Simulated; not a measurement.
# Rb, a composed functional: a self-consistent calculation at fixed positions

Program: an electronic-structure code (development build), plane waves with its own PAW datasets. The system is an isolated atom, molecule or cluster in a periodic box.

## Input

Lengths are in Å, energies in eV and positions fractional. Keys for the starting density, mixing and convergence are left out.

```yaml
crystal:
  lattice:
    - [8.023438, 0.0, 0.0]
    - [0.0, 8.250061, 0.0]
    - [0.0, 0.0, 8.273448]
  atoms:
    - { symbol: Rb, position: [0.5, 0.5, 0.5], spin: 1.0 }
kpoints:
  mp_grid: { grid: [1, 1, 1], shift: [0.0, 0.0, 0.0] }
magnetization:
  spin_polarized: true
scf:
  occupations: { method: gaussian, width: 0.0461 }
hamiltonian:
  pseudopotentials: { kind: paw }
  xc: { exchange: { rpbe: 0.41, rpw86: 0.59 }, correlation: lyp }
basis:
  ecutwfc: 420
```

## Result

- Free energy: -3291.0502 eV per cell, -3291.0502 eV per atom (its zero depends on the PAW datasets)
- Energy extrapolated to zero smearing: -3291.0372 eV per cell
- Valence electrons: 9
- k-points at the start of the run: 1
- Spin: collinear, with every site's spin moment under 0.01 μB

Electrons near each atom are the smooth valence density's integral over a sphere (radii in Å: Rb 1.40). The spheres may overlap, only waves up to 11 Å⁻¹ are summed, and the values aren't ionic charges.

| Atom | Electrons |
|---|---|
| Rb 1 | 7.39 |

Long-wave Fourier components of the smooth valence density, as its integral over the cell times exp(-iG·r), in electrons:

| h k l | d, Å | Re | Im |
|---|---|---|---|
| 0 0 1 | 8.273 | -7.73 | 0.00 |
| 0 1 0 | 8.250 | -7.72 | 0.00 |
| 1 0 0 | 8.023 | -7.66 | 0.00 |
| 0 1 1 | 5.842 | 6.88 | 0.00 |
| 0 1 -1 | 5.842 | 6.88 | 0.00 |
| 1 0 1 | 5.760 | 6.83 | 0.00 |
| 1 0 -1 | 5.760 | 6.83 | 0.00 |
| 1 1 0 | 5.752 | 6.82 | 0.00 |
| 1 -1 0 | 5.752 | 6.82 | 0.00 |
| 1 1 1 | 4.723 | -6.18 | 0.00 |
| 1 1 -1 | 4.723 | -6.18 | 0.00 |
| 1 -1 1 | 4.723 | -6.18 | 0.00 |
| 1 -1 -1 | 4.723 | -6.18 | 0.00 |
| 0 0 2 | 4.137 | 5.69 | 0.00 |

This state isn't known to be the ground state.
